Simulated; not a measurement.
# SCa, PBE: a self-consistent calculation at fixed positions

Program: an electronic-structure code (development build), plane waves with its own PAW datasets. The system is an isolated atom, molecule or cluster in a periodic box.

## Input

Lengths are in Å, energies in eV and positions fractional. Keys for the starting density, mixing and convergence are left out.

```yaml
crystal:
  lattice:
    - [12.201349, 0.0, 0.0]
    - [0.0, 12.201349, 0.0]
    - [0.0, 0.0, 12.201349]
  atoms:
    - { symbol: S, position: [0.5, 0.5, 0.382460692], spin: 1.0 }
    - { symbol: Ca, position: [0.5, 0.5, 0.617539308], spin: 1.0 }
kpoints:
  mp_grid: { grid: [1, 1, 1], shift: [0.0, 0.0, 0.0] }
magnetization:
  spin_polarized: true
scf:
  occupations: { method: fermi_dirac, width: 0.0813 }
hamiltonian:
  pseudopotentials: { kind: paw }
  xc: pbe
basis:
  ecutwfc: 420
```

## Result

- Free energy: -2716.9721 eV per cell, -1358.4860 eV per atom (its zero depends on the PAW datasets)
- Energy extrapolated to zero smearing: -2716.9180 eV per cell
- Valence electrons: 16
- k-points at the start of the run: 1
- Spin: collinear
- Total spin moment of the cell: about 0.0 μB

Electrons near each atom are the smooth valence density's integral over a sphere (radii in Å: S 1.32, Ca 1.40). The spheres may overlap, only waves up to 11 Å⁻¹ are summed, and the values aren't ionic charges. The spin moments are the program's own, from other spheres that don't overlap.

| Atom | Electrons | Spin moment, μB |
|---|---|---|
| S 1 | 4.98 | -0.08 |
| Ca 2 | 8.29 | 0.02 |

Long-wave Fourier components of the smooth valence density, as its integral over the cell times exp(-iG·r), in electrons:

| h k l | d, Å | Re | Im |
|---|---|---|---|
| 0 0 1 | 12.201 | -11.4 | 1.64 |
| 0 1 0 | 12.201 | -15.2 | 0.00 |
| 1 0 0 | 12.201 | -15.2 | 0.00 |
| 0 1 1 | 8.628 | 10.8 | -1.72 |
| 0 1 -1 | 8.628 | 10.8 | 1.72 |
| 1 0 1 | 8.628 | 10.8 | -1.72 |
| 1 0 -1 | 8.628 | 10.8 | 1.72 |
| 1 1 0 | 8.628 | 14.5 | 0.00 |
| 1 -1 0 | 8.628 | 14.5 | 0.00 |
| 1 1 1 | 7.045 | -10.3 | 1.78 |
| 1 1 -1 | 7.045 | -10.3 | -1.78 |
| 1 -1 1 | 7.045 | -10.3 | 1.78 |
| 1 -1 -1 | 7.045 | -10.3 | -1.78 |
| 0 0 2 | 6.101 | 1.56 | -2.46 |

This state isn't known to be the ground state.
